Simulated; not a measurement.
# WFeBa2O6, a composed functional +U: a self-consistent calculation at fixed positions

Program: an electronic-structure code (development build), plane waves with its own PAW datasets. The cell is disordered. It was generated, and needn't be a real material.

## Input

Lengths are in Å, energies in eV and positions fractional. Keys for the starting density, mixing and convergence are left out.

```yaml
crystal:
  lattice:
    - [5.079742, -0.21786, 0.131355]
    - [-0.173676, 5.289779, -0.10612]
    - [-0.675426, -0.125824, 5.158163]
  atoms:
    - { symbol: W, position: [0.211139, 0.489961, 0.393804] }
    - { symbol: Fe, position: [0.371542, 0.972325, 0.750343] }
    - { symbol: Ba, position: [0.554729, 0.493436, 0.928029] }
    - { symbol: Ba, position: [0.716945, 0.02212, 0.333466] }
    - { symbol: O, position: [0.066166, 0.093466, 0.962654] }
    - { symbol: O, position: [0.190912, 0.900466, 0.319647] }
    - { symbol: O, position: [0.080341, 0.210132, 0.67404] }
    - { symbol: O, position: [0.012005, 0.779978, 0.641968] }
    - { symbol: O, position: [0.768752, 0.572668, 0.512532] }
    - { symbol: O, position: [0.004762, 0.495572, 0.756182] }
kpoints:
  mp_grid: { grid: [4, 4, 4], shift: [0.0, 0.0, 0.5] }
magnetization:
  spin_polarized: false
scf:
  occupations: { method: fermi_dirac, width: 0.0319 }
  lower_state_search: "off"
hamiltonian:
  pseudopotentials: { kind: paw }
  xc: { exchange: { pbe: 0.23, b88: 0.77 }, correlation: pbesol }
  hubbard:
    projectors: all-electron-ortho-atomic
    sites:
      - { species: Fe, l: d, u_eff: 4.3 }
      - { species: W, l: d, u_eff: 3.93 }
basis:
  ecutwfc: 420
```

## Result

- Free energy: -30265.5532 eV per cell, -3026.5553 eV per atom (its zero depends on the PAW datasets)
- Energy extrapolated to zero smearing: -30265.5453 eV per cell
- Valence electrons: 86
- k-points at the start of the run: 32
- Spin: not polarised

Electrons near each atom are the smooth valence density's integral over a sphere (radii in Å: W 1.40, Fe 1.40, Ba 1.40, O 0.95). The spheres may overlap, only waves up to 11 Å⁻¹ are summed, and the values aren't ionic charges.

| Atom | Electrons |
|---|---|
| W 1 | 12.17 |
| Fe 2 | 15.69 |
| Ba 3 | 7.54 |
| Ba 4 | 7.53 |
| O 5 | 5.44 |
| O 6 | 5.55 |
| O 7 | 5.67 |
| O 8 | 5.62 |
| O 9 | 5.59 |
| O 10 | 5.64 |

Eigenvalues of the Hubbard occupation matrices (for one spin):

- W 1 5d: 0.17 0.19 0.25 0.85 0.91
- Fe 2 3d: 0.18 0.41 0.95 0.95 0.97

Long-wave Fourier components of the smooth valence density, as its integral over the cell times exp(-iG·r), in electrons:

| h k l | d, Å | Re | Im |
|---|---|---|---|
| 0 1 0 | 5.272 | 3.99 | 3.10 |
| 0 0 1 | 5.170 | -14.1 | 15.4 |
| 1 0 0 | 5.043 | 8.32 | -17.0 |
| 1 0 -1 | 3.819 | -12.8 | 1.83 |
| 1 -1 0 | 3.800 | -4.75 | -5.58 |
| 0 1 -1 | 3.783 | 5.05 | -11.9 |
| 0 1 1 | 3.606 | 6.44 | -0.55 |
| 1 1 0 | 3.506 | -5.94 | -9.73 |
| 1 0 1 | 3.432 | -0.92 | 2.69 |
| 1 -1 -1 | 3.131 | -5.63 | 4.21 |
| 1 1 -1 | 3.056 | -9.30 | 2.97 |
| 1 -1 1 | 2.998 | 16.6 | -5.68 |
| 1 1 1 | 2.768 | 21.6 | -17.1 |
| 0 2 0 | 2.636 | 23.5 | 0.79 |

This state isn't known to be the ground state.
